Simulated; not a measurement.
# Mo, LDA +U with spin-orbit coupling: a self-consistent calculation at fixed positions

Program: an electronic-structure code (development build), plane waves with its own PAW datasets. The cell is a known structure type with other elements put in, at an estimated volume. It was generated, and needn't be a real material.

## Input

Lengths are in Å, energies in eV and positions fractional. Keys for the starting density, mixing and convergence are left out.

```yaml
crystal:
  lattice:
    - [0.0, 1.885939, 1.885939]
    - [1.885939, 0.0, 1.885939]
    - [1.885939, 1.885939, 0.0]
  atoms:
    - { symbol: Mo, position: [0.0, 0.0, 0.0] }
kpoints:
  mp_grid: { grid: [8, 8, 8], shift: [0.0, 0.0, 0.0] }
magnetization:
  noncollinear: true
  spin_orbit: true
scf:
  occupations: { method: methfessel_paxton, width: 0.2504 }
hamiltonian:
  pseudopotentials: { kind: paw_fr }
  xc: lda
  hubbard:
    projectors: all-electron-ortho-atomic
    sites: [{ species: Mo, l: d, u_eff: 1.18 }]
basis:
  ecutwfc: 420
```

## Result

- Free energy: -4841.8799 eV per cell, -4841.8799 eV per atom (its zero depends on the PAW datasets)
- Energy extrapolated to zero smearing: -4841.8792 eV per cell
- Valence electrons: 14
- k-points at the start of the run: 29
- Spin: spinor wavefunctions, with every site's spin moment under 0.01 μB

Electrons near each atom are the smooth valence density's integral over a sphere (radii in Å: Mo 1.40). The spheres may overlap, only waves up to 11 Å⁻¹ are summed, and the values aren't ionic charges.

| Atom | Electrons |
|---|---|
| Mo 1 | 13.41 |

Eigenvalues of the Hubbard occupation matrices (spin and orbital together):

- Mo 1 4d: 0.47 0.47 0.47 0.47 0.57 0.57 0.60 0.60 0.60 0.60

Long-wave Fourier components of the smooth valence density, as its integral over the cell times exp(-iG·r), in electrons:

| h k l | d, Å | Re | Im |
|---|---|---|---|
| 0 0 1 | 2.178 | 5.06 | 0.00 |
| 0 1 0 | 2.178 | 5.06 | 0.00 |
| 1 0 0 | 2.178 | 5.06 | 0.00 |
| 1 1 1 | 2.178 | 5.06 | 0.00 |
| 0 1 1 | 1.886 | 3.84 | 0.00 |
| 1 0 1 | 1.886 | 3.84 | 0.00 |
| 1 1 0 | 1.886 | 3.84 | 0.00 |
| 0 1 -1 | 1.334 | 1.48 | 0.00 |
| 1 0 -1 | 1.334 | 1.48 | 0.00 |
| 1 1 2 | 1.334 | 1.48 | 0.00 |
| 1 2 1 | 1.334 | 1.48 | 0.00 |
| 1 -1 0 | 1.334 | 1.48 | 0.00 |
| 2 1 1 | 1.334 | 1.48 | 0.00 |
| 0 1 2 | 1.137 | 0.60 | 0.00 |

This state isn't known to be the ground state.
